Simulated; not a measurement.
# Ca4Mg8, a composed functional: a self-consistent calculation at fixed positions

Program: an electronic-structure code (development build), plane waves with its own PAW datasets. The cell is strained, with displaced atoms. It was generated, and needn't be a real material.

## Input

Lengths are in Å, energies in eV and positions fractional. Keys for the starting density, mixing and convergence are left out.

```yaml
crystal:
  lattice:
    - [3.128184, 5.22068, 0.2381]
    - [-3.081136, 5.193517, -0.03947]
    - [0.450285, 0.186036, 9.820271]
  atoms:
    - { symbol: Ca, position: [0.274721, 0.357129, 0.062076] }
    - { symbol: Ca, position: [0.697811, 0.607098, 0.565027] }
    - { symbol: Ca, position: [0.322344, 0.326894, 0.438753] }
    - { symbol: Ca, position: [0.657596, 0.692572, 0.950913] }
    - { symbol: Mg, position: [0.010332, 0.997566, 0.994918] }
    - { symbol: Mg, position: [0.963556, 0.032057, 0.515593] }
    - { symbol: Mg, position: [0.878203, 0.822144, 0.243104] }
    - { symbol: Mg, position: [0.164222, 0.625972, 0.749015] }
    - { symbol: Mg, position: [0.366082, 0.797908, 0.244773] }
    - { symbol: Mg, position: [0.180199, 0.165201, 0.737324] }
    - { symbol: Mg, position: [0.868951, 0.342816, 0.225024] }
    - { symbol: Mg, position: [0.629636, 0.18149, 0.739772] }
kpoints:
  mp_grid: { grid: [4, 4, 2], shift: [0.0, 0.5, 0.5] }
magnetization:
  spin_polarized: false
scf:
  occupations: { method: fermi_dirac }
  lower_state_search: "off"
hamiltonian:
  pseudopotentials: { kind: paw }
  xc:
    exchange: { pbe: { weight: 1.0, kappa: 0.973, mu: 0.1813 } }
    correlation: lda
basis:
  ecutwfc: 420
```

## Result

- Free energy: -22768.2483 eV per cell, -1897.3540 eV per atom (its zero depends on the PAW datasets)
- Energy extrapolated to zero smearing: -22768.1331 eV per cell
- Valence electrons: 120
- k-points at the start of the run: 16
- Spin: not polarised

Electrons near each atom are the smooth valence density's integral over a sphere (radii in Å: Ca 1.40, Mg 1.40). The spheres may overlap, only waves up to 11 Å⁻¹ are summed, and the values aren't ionic charges.

| Atom | Electrons |
|---|---|
| Ca 1 | 8.46 |
| Ca 2 | 8.43 |
| Ca 3 | 8.41 |
| Ca 4 | 8.42 |
| Mg 5 | 8.96 |
| Mg 6 | 8.97 |
| Mg 7 | 8.97 |
| Mg 8 | 8.98 |
| Mg 9 | 8.93 |
| Mg 10 | 8.99 |
| Mg 11 | 9.00 |
| Mg 12 | 8.98 |

Long-wave Fourier components of the smooth valence density, as its integral over the cell times exp(-iG·r), in electrons:

| h k l | d, Å | Re | Im |
|---|---|---|---|
| 0 0 1 | 9.785 | 1.15 | 0.82 |
| 1 0 0 | 5.335 | 14.3 | -2.54 |
| 0 1 0 | 5.306 | 3.16 | -2.87 |
| 1 1 0 | 5.204 | 4.48 | -0.14 |
| 0 0 2 | 4.893 | -11.3 | -8.91 |
| 1 0 1 | 4.887 | 5.75 | -5.91 |
| 0 1 -1 | 4.782 | -8.10 | 4.23 |
| 1 1 1 | 4.668 | -9.30 | -2.50 |
| 0 1 1 | 4.554 | 9.94 | 6.73 |
| 1 1 -1 | 4.525 | 5.44 | -0.74 |
| 1 0 -1 | 4.504 | -2.66 | 1.15 |
| 1 0 2 | 3.794 | 3.37 | -0.36 |
| 0 1 -2 | 3.706 | 4.84 | -3.63 |
| 1 1 2 | 3.633 | -2.69 | -4.87 |

This state isn't known to be the ground state.
